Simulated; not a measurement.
# KF, a composed functional: a self-consistent calculation at fixed positions

Program: an electronic-structure code (development build), plane waves with its own PAW datasets. The system is an isolated atom, molecule or cluster in a periodic box.

## Input

Lengths are in Å, energies in eV and positions fractional. Keys for the starting density, mixing and convergence are left out.

```yaml
crystal:
  lattice:
    - [10.245622, 0.0, 0.0]
    - [0.0, 12.088259, 0.0]
    - [0.0, 0.0, 10.965282]
  atoms:
    - { symbol: K, position: [0.984206, 0.395552, 0.995267] }
    - { symbol: F, position: [0.033574, 0.209192, 0.00329] }
kpoints:
  mp_grid: { grid: [1, 1, 1], shift: [0.0, 0.0, 0.0] }
magnetization:
  spin_polarized: false
scf:
  occupations: { method: fermi_dirac, width: 0.1227 }
  lower_state_search: "off"
hamiltonian:
  pseudopotentials: { kind: paw }
  xc: { exchange: r2scan, correlation: pbe }
basis:
  ecutwfc: 500
```

## Result

- Free energy: -2352.8245 eV per cell, -1176.4122 eV per atom (its zero depends on the PAW datasets)
- Energy extrapolated to zero smearing: -2352.8245 eV per cell
- Valence electrons: 16
- k-points at the start of the run: 1
- Spin: not polarised

Electrons near each atom are the smooth valence density's integral over a sphere (radii in Å: K 1.40, F 0.96). The spheres may overlap, only waves up to 11 Å⁻¹ are summed, and the values aren't ionic charges.

| Atom | Electrons |
|---|---|
| K 1 | 7.86 |
| F 2 | 6.70 |

Long-wave Fourier components of the smooth valence density, as its integral over the cell times exp(-iG·r), in electrons:

| h k l | d, Å | Re | Im |
|---|---|---|---|
| 0 1 0 | 12.088 | -4.33 | -12.2 |
| 0 0 1 | 10.965 | 15.5 | 0.08 |
| 1 0 0 | 10.246 | 15.2 | -0.81 |
| 0 1 1 | 8.122 | -4.18 | -12.1 |
| 0 1 -1 | 8.122 | -4.16 | -11.6 |
| 1 1 0 | 7.816 | -5.21 | -12.6 |
| 1 -1 0 | 7.816 | -3.11 | 10.6 |
| 1 0 1 | 7.486 | 14.7 | -0.72 |
| 1 0 -1 | 7.486 | 14.8 | -0.87 |
| 1 1 1 | 6.365 | -5.03 | -12.4 |
| 1 1 -1 | 6.365 | -5.03 | -12.1 |
| 1 -1 1 | 6.365 | -2.96 | 10.1 |
| 1 -1 -1 | 6.365 | -3.00 | 10.6 |
| 0 2 0 | 6.044 | -4.40 | 3.46 |

This state isn't known to be the ground state.
